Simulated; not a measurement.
# Ba3V2O8, revPBE +U: a self-consistent calculation at fixed positions

Program: an electronic-structure code (development build), plane waves with its own PAW datasets. The cell is strained, with displaced atoms. It was generated, and needn't be a real material.

## Input

Lengths are in Å, energies in eV and positions fractional. Keys for the starting density, mixing and convergence are left out.

```yaml
crystal:
  lattice:
    - [2.8276984, 1.53976823, 7.31814539]
    - [-3.11710403, 1.56175546, 7.43086034]
    - [-0.12566132, -3.53945449, 7.47749393]
  atoms:
    - { symbol: Ba, position: [0.00286528, 0.99056956, 0.99004862] }
    - { symbol: Ba, position: [0.77848331, 0.79599561, 0.79817626] }
    - { symbol: Ba, position: [0.19848075, 0.2151255, 0.20995161] }
    - { symbol: V, position: [0.58209983, 0.59451092, 0.60763817] }
    - { symbol: V, position: [0.39518879, 0.40911653, 0.40597894] }
    - { symbol: O, position: [0.67065785, 0.68498439, 0.65011302] }
    - { symbol: O, position: [0.33739042, 0.33621543, 0.32350552] }
    - { symbol: O, position: [0.73500643, 0.24646416, 0.72249435] }
    - { symbol: O, position: [0.72138184, 0.72312903, 0.25982453] }
    - { symbol: O, position: [0.24159977, 0.72768421, 0.72536365] }
    - { symbol: O, position: [0.26097307, 0.75279433, 0.28125834] }
    - { symbol: O, position: [0.72995119, 0.28294753, 0.27986837] }
    - { symbol: O, position: [0.26966981, 0.28479141, 0.74576226] }
kpoints:
  mp_grid: { grid: [4, 4, 4], shift: [0.5, 0.0, 0.0] }
magnetization:
  spin_polarized: false
scf:
  occupations: { method: fermi_dirac, width: 0.0844 }
  lower_state_search: "off"
hamiltonian:
  pseudopotentials: { kind: paw }
  xc: revpbe
  hubbard:
    projectors: all-electron-ortho-atomic
    sites: [{ species: V, l: d, u_eff: 3.21 }]
basis:
  ecutwfc: 420
```

## Result

- Free energy: -28259.7411 eV per cell, -2173.8262 eV per atom (its zero depends on the PAW datasets)
- Energy extrapolated to zero smearing: -28259.7411 eV per cell
- Valence electrons: 104
- k-points at the start of the run: 32
- Spin: not polarised

Electrons near each atom are the smooth valence density's integral over a sphere (radii in Å: Ba 1.40, V 1.40, O 0.95). The spheres may overlap, only waves up to 11 Å⁻¹ are summed, and the values aren't ionic charges.

| Atom | Electrons |
|---|---|
| Ba 1 | 7.34 |
| Ba 2 | 7.33 |
| Ba 3 | 7.32 |
| V 4 | 14.84 |
| V 5 | 15.39 |
| O 6 | 5.75 |
| O 7 | 5.84 |
| O 8 | 5.68 |
| O 9 | 5.68 |
| O 10 | 5.74 |
| O 11 | 5.69 |
| O 12 | 5.76 |
| O 13 | 5.69 |

Eigenvalues of the Hubbard occupation matrices (for one spin):

- V 4 3d: 0.29 0.30 0.36 0.36 0.36
- V 5 3d: 0.30 0.30 0.36 0.36 0.38

Long-wave Fourier components of the smooth valence density, as its integral over the cell times exp(-iG·r), in electrons:

| h k l | d, Å | Re | Im |
|---|---|---|---|
| 1 1 1 | 7.400 | 3.39 | 0.51 |
| 0 1 0 | 5.031 | -16.9 | 0.91 |
| 0 0 1 | 5.003 | -17.3 | 0.59 |
| 1 0 0 | 4.925 | -16.5 | -1.11 |
| 0 1 1 | 4.739 | 8.46 | 0.87 |
| 1 0 1 | 4.649 | 8.63 | 0.59 |
| 1 1 0 | 4.556 | 9.07 | 1.62 |
| 1 1 2 | 3.828 | -18.1 | 0.27 |
| 1 2 1 | 3.799 | -16.6 | 1.29 |
| 2 2 2 | 3.700 | -27.1 | -0.20 |
| 2 1 1 | 3.665 | -17.7 | 0.77 |
| 1 2 2 | 3.443 | 21.8 | 0.07 |
| 2 1 2 | 3.342 | 21.5 | 1.19 |
| 2 2 1 | 3.281 | 21.2 | 2.26 |

This state isn't known to be the ground state.
